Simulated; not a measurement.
# CdBrO4, BLYP: a self-consistent calculation at fixed positions

Program: an electronic-structure code (development build), plane waves with its own PAW datasets. The cell is a known structure type with other elements put in, at an estimated volume. It was generated, and needn't be a real material.

## Input

Lengths are in Å, energies in eV and positions fractional. Keys for the starting density, mixing and convergence are left out.

```yaml
crystal:
  lattice:
    - [0.0, 3.840979, 3.840979]
    - [3.840979, 0.0, 3.840979]
    - [3.840979, 3.840979, 0.0]
  atoms:
    - { symbol: Cd, position: [0.5, 0.5, 0.5] }
    - { symbol: Br, position: [0.0, 0.0, 0.0] }
    - { symbol: O, position: [0.127, 0.127, 0.127] }
    - { symbol: O, position: [0.619, 0.127, 0.127] }
    - { symbol: O, position: [0.127, 0.127, 0.619] }
    - { symbol: O, position: [0.127, 0.619, 0.127] }
kpoints:
  mp_grid: { grid: [4, 4, 4], shift: [0.0, 0.0, 0.0] }
magnetization:
  spin_polarized: false
scf:
  occupations: { method: fermi_dirac, width: 0.0555 }
  lower_state_search: "off"
hamiltonian:
  pseudopotentials: { kind: paw }
  xc: blyp
basis:
  ecutwfc: 420
```

## Result

- Free energy: -13329.7168 eV per cell, -2221.6195 eV per atom (its zero depends on the PAW datasets)
- Energy extrapolated to zero smearing: -13329.6998 eV per cell
- Valence electrons: 51
- k-points at the start of the run: 8
- Spin: not polarised

Electrons near each atom are the smooth valence density's integral over a sphere (radii in Å: Cd 1.40, Br 1.40, O 0.95). The spheres may overlap, only waves up to 11 Å⁻¹ are summed, and the values aren't ionic charges.

| Atom | Electrons |
|---|---|
| Cd 1 | 18.36 |
| Br 2 | 8.62 |
| O 3 | 5.62 |
| O 4 | 5.62 |
| O 5 | 5.62 |
| O 6 | 5.62 |

Long-wave Fourier components of the smooth valence density, as its integral over the cell times exp(-iG·r), in electrons:

| h k l | d, Å | Re | Im |
|---|---|---|---|
| 0 1 0 | 4.435 | -4.98 | -7.75 |
| 1 0 0 | 4.435 | -4.98 | -7.75 |
| 1 1 1 | 4.435 | -4.98 | 7.75 |
| 0 0 1 | 4.435 | -4.98 | -7.75 |
| 1 1 0 | 3.841 | 18.4 | 0.00 |
| 0 1 1 | 3.841 | 18.4 | 0.00 |
| 1 0 1 | 3.841 | 18.4 | 0.00 |
| 0 1 -1 | 2.716 | 14.3 | 0.00 |
| 1 0 -1 | 2.716 | 14.3 | 0.00 |
| 1 2 1 | 2.716 | 14.3 | 0.00 |
| 1 -1 0 | 2.716 | 14.3 | 0.00 |
| 2 1 1 | 2.716 | 14.3 | 0.00 |
| 1 1 2 | 2.716 | 14.3 | 0.00 |
| 0 2 1 | 2.316 | -14.8 | -5.09 |

This state isn't known to be the ground state.
